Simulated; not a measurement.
# O8S4, PBE: a self-consistent calculation at fixed positions

Program: an electronic-structure code (development build), plane waves with its own PAW datasets. The cell is disordered. It was generated, and needn't be a real material.

## Input

Lengths are in Å, energies in eV and positions fractional. Keys for the starting density, mixing and convergence are left out.

```yaml
crystal:
  lattice:
    - [5.360408, -0.156385, -0.018187]
    - [-1.063088, 4.677203, 0.117011]
    - [0.307824, 1.052269, 6.443214]
  atoms:
    - { symbol: O, position: [0.582304, 0.977462, 0.011129] }
    - { symbol: O, position: [0.69533, 0.668524, 0.259677] }
    - { symbol: O, position: [0.582487, 0.852924, 0.697248] }
    - { symbol: O, position: [0.936487, 0.102242, 0.138654] }
    - { symbol: O, position: [0.940073, 0.271107, 0.416366] }
    - { symbol: O, position: [0.621121, 0.302213, 0.734763] }
    - { symbol: O, position: [0.386189, 0.555187, 0.505193] }
    - { symbol: O, position: [0.784024, 0.483075, 0.996914] }
    - { symbol: S, position: [0.427185, 0.097852, 0.337378] }
    - { symbol: S, position: [0.325497, 0.490168, 0.007841] }
    - { symbol: S, position: [0.178293, 0.989906, 0.85282] }
    - { symbol: S, position: [0.968716, 0.719459, 0.547985] }
kpoints:
  mp_grid: { grid: [4, 4, 3], shift: [0.0, 0.5, 0.0] }
magnetization:
  spin_polarized: false
scf:
  occupations: { method: fermi_dirac }
  lower_state_search: "off"
hamiltonian:
  pseudopotentials: { kind: paw }
  xc: pbe
basis:
  ecutwfc: 420
```

## Result

- Free energy: -8106.6913 eV per cell, -675.5576 eV per atom (its zero depends on the PAW datasets)
- Energy extrapolated to zero smearing: -8106.4815 eV per cell
- Valence electrons: 72
- k-points at the start of the run: 24
- Spin: not polarised

Electrons near each atom are the smooth valence density's integral over a sphere (radii in Å: O 0.95, S 1.32). The spheres may overlap, only waves up to 11 Å⁻¹ are summed, and the values aren't ionic charges.

| Atom | Electrons |
|---|---|
| O 1 | 5.17 |
| O 2 | 5.15 |
| O 3 | 5.17 |
| O 4 | 5.16 |
| O 5 | 5.17 |
| O 6 | 5.16 |
| O 7 | 5.16 |
| O 8 | 5.16 |
| S 9 | 4.61 |
| S 10 | 4.69 |
| S 11 | 4.73 |
| S 12 | 4.62 |

Long-wave Fourier components of the smooth valence density, as its integral over the cell times exp(-iG·r), in electrons:

| h k l | d, Å | Re | Im |
|---|---|---|---|
| 0 0 1 | 6.416 | 2.19 | -0.97 |
| 1 0 0 | 5.173 | -7.66 | 11.0 |
| 0 1 0 | 4.564 | -0.08 | -1.00 |
| 1 0 1 | 4.207 | 1.29 | -2.72 |
| 0 1 1 | 4.097 | 2.24 | -1.84 |
| 1 -1 0 | 3.975 | 0.65 | 4.02 |
| 1 0 -1 | 3.869 | -3.26 | 10.5 |
| 1 -1 -1 | 3.535 | -6.16 | 2.77 |
| 0 1 -1 | 3.430 | 6.67 | -2.75 |
| 1 -1 1 | 3.242 | 4.02 | -8.06 |
| 0 0 2 | 3.208 | 5.36 | -1.08 |
| 1 1 0 | 3.051 | 0.73 | -6.58 |
| 1 1 1 | 2.964 | -6.73 | 0.09 |
| 0 1 2 | 2.890 | -3.02 | -1.83 |

This state isn't known to be the ground state.
